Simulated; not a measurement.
# Ga2Ag2, PBE: a self-consistent calculation at fixed positions

Program: an electronic-structure code (development build), plane waves with its own PAW datasets. The cell is a crystal's, with a point defect. It was generated, and needn't be a real material.

## Input

Lengths are in Å, energies in eV and positions fractional. Keys for the starting density, mixing and convergence are left out.

```yaml
crystal:
  lattice:
    - [3.147505, -0.001862, -3.147552]
    - [7.8e-05, 3.147145, 0.00194]
    - [3.149543, 0.002018, 3.149589]
  atoms:
    - { symbol: Ga, position: [0.025986, 0.495477, 0.559631] }
    - { symbol: Ag, position: [0.582126, 0.533219, 0.050367] }
    - { symbol: Ag, position: [0.019893, 0.937212, 0.018098] }
    - { symbol: Ga, position: [0.462006, 0.026916, 0.51357] }
kpoints:
  mp_grid: { grid: [4, 6, 4], shift: [0.5, 0.0, 0.5] }
magnetization:
  spin_polarized: false
scf:
  occupations: { method: fermi_dirac }
  lower_state_search: "off"
hamiltonian:
  pseudopotentials: { kind: paw }
  xc: pbe
basis:
  ecutwfc: 420
```

## Result

- Free energy: -22745.6751 eV per cell, -5686.4188 eV per atom (its zero depends on the PAW datasets)
- Energy extrapolated to zero smearing: -22745.6559 eV per cell
- Valence electrons: 64
- k-points at the start of the run: 48
- Spin: not polarised

Electrons near each atom are the smooth valence density's integral over a sphere (radii in Å: Ga 1.40, Ag 1.40). The spheres may overlap, only waves up to 11 Å⁻¹ are summed, and the values aren't ionic charges.

| Atom | Electrons |
|---|---|
| Ga 1 | 12.24 |
| Ag 2 | 18.35 |
| Ag 3 | 18.37 |
| Ga 4 | 12.17 |

Long-wave Fourier components of the smooth valence density, as its integral over the cell times exp(-iG·r), in electrons:

| h k l | d, Å | Re | Im |
|---|---|---|---|
| 0 0 1 | 4.454 | 9.51 | -1.75 |
| 1 0 0 | 4.451 | 2.07 | 1.44 |
| 1 0 -1 | 3.149 | -0.02 | 3.48 |
| 1 0 1 | 3.148 | 5.13 | 12.8 |
| 0 1 0 | 3.147 | -0.86 | 5.91 |
| 0 1 1 | 2.571 | 0.84 | 7.97 |
| 1 -1 0 | 2.571 | 4.50 | -10.6 |
| 0 1 -1 | 2.569 | -1.97 | 8.16 |
| 1 1 0 | 2.569 | 2.53 | -3.84 |
| 1 -1 -1 | 2.227 | 32.3 | 1.22 |
| 0 0 2 | 2.227 | 29.8 | -14.2 |
| 1 1 1 | 2.226 | 28.3 | -10.5 |
| 1 -1 1 | 2.226 | 28.8 | -12.9 |
| 2 0 0 | 2.226 | 27.9 | -9.53 |

This state isn't known to be the ground state.
